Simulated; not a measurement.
# F8Li4Cs4, r2SCAN: a self-consistent calculation at fixed positions

Program: an electronic-structure code (development build), plane waves with its own PAW datasets. The cell is strained, with displaced atoms. It was generated, and needn't be a real material.

## Input

Lengths are in Å, energies in eV and positions fractional. Keys for the starting density, mixing and convergence are left out.

```yaml
crystal:
  lattice:
    - [6.043792, -0.224138, -0.084435]
    - [3.238948, -5.701711, -0.187322]
    - [0.2312, -0.208236, -8.041177]
  atoms:
    - { symbol: F, position: [0.656607, 0.679266, 0.745543] }
    - { symbol: F, position: [0.347398, 0.330604, 0.244709] }
    - { symbol: Li, position: [0.453756, 0.585714, 0.641126] }
    - { symbol: Li, position: [0.961814, 0.580315, 0.861277] }
    - { symbol: Li, position: [0.538874, 0.41437, 0.362917] }
    - { symbol: Li, position: [0.03642, 0.429744, 0.139026] }
    - { symbol: Cs, position: [0.660226, 0.182565, 0.922843] }
    - { symbol: Cs, position: [0.168093, 0.176411, 0.571544] }
    - { symbol: Cs, position: [0.346673, 0.819837, 0.068857] }
    - { symbol: Cs, position: [0.847106, 0.819801, 0.419904] }
    - { symbol: F, position: [0.157696, 0.70238, 0.749155] }
    - { symbol: F, position: [0.845302, 0.306528, 0.246997] }
    - { symbol: F, position: [0.591619, 0.297243, 0.575476] }
    - { symbol: F, position: [0.114937, 0.290644, 0.925053] }
    - { symbol: F, position: [0.407063, 0.703321, 0.4211] }
    - { symbol: F, position: [0.892085, 0.699705, 0.076371] }
kpoints:
  mp_grid: { grid: [4, 3, 3], shift: [0.5, 0.0, 0.5] }
magnetization:
  spin_polarized: false
scf:
  occupations: { method: fermi_dirac, width: 0.0691 }
  lower_state_search: "off"
hamiltonian:
  pseudopotentials: { kind: paw }
  xc: r2scan
basis:
  ecutwfc: 500
```

## Result

- Free energy: -30066.6681 eV per cell, -1879.1668 eV per atom (its zero depends on the PAW datasets)
- Energy extrapolated to zero smearing: -30066.6681 eV per cell
- Valence electrons: 104
- k-points at the start of the run: 18
- Spin: not polarised

Electrons near each atom are the smooth valence density's integral over a sphere (radii in Å: F 0.96, Li 1.40, Cs 1.40). The spheres may overlap, only waves up to 11 Å⁻¹ are summed, and the values aren't ionic charges.

| Atom | Electrons |
|---|---|
| F 1 | 6.73 |
| F 2 | 6.74 |
| Li 3 | 4.89 |
| Li 4 | 4.65 |
| Li 5 | 4.92 |
| Li 6 | 5.28 |
| Cs 7 | 6.71 |
| Cs 8 | 6.70 |
| Cs 9 | 6.71 |
| Cs 10 | 6.70 |
| F 11 | 6.74 |
| F 12 | 6.73 |
| F 13 | 6.77 |
| F 14 | 6.77 |
| F 15 | 6.77 |
| F 16 | 6.79 |

Long-wave Fourier components of the smooth valence density, as its integral over the cell times exp(-iG·r), in electrons:

| h k l | d, Å | Re | Im |
|---|---|---|---|
| 0 0 1 | 8.030 | 0.32 | -0.17 |
| 0 1 0 | 5.573 | -16.0 | 0.36 |
| 1 1 0 | 5.473 | 0.86 | 0.15 |
| 1 0 0 | 5.144 | -1.28 | -0.49 |
| 0 1 1 | 4.689 | -7.09 | 0.65 |
| 1 1 1 | 4.655 | -13.1 | -0.10 |
| 0 1 -1 | 4.475 | 6.89 | -1.28 |
| 1 1 -1 | 4.400 | -14.8 | -0.40 |
| 1 0 1 | 4.353 | 14.8 | -0.39 |
| 1 0 -1 | 4.310 | 13.1 | 0.40 |
| 0 0 2 | 4.015 | -1.11 | -0.39 |
| 0 1 2 | 3.337 | 10.1 | 0.16 |
| 1 1 2 | 3.335 | -2.47 | 0.30 |
| 1 2 0 | 3.272 | 1.98 | -0.59 |

This state isn't known to be the ground state.
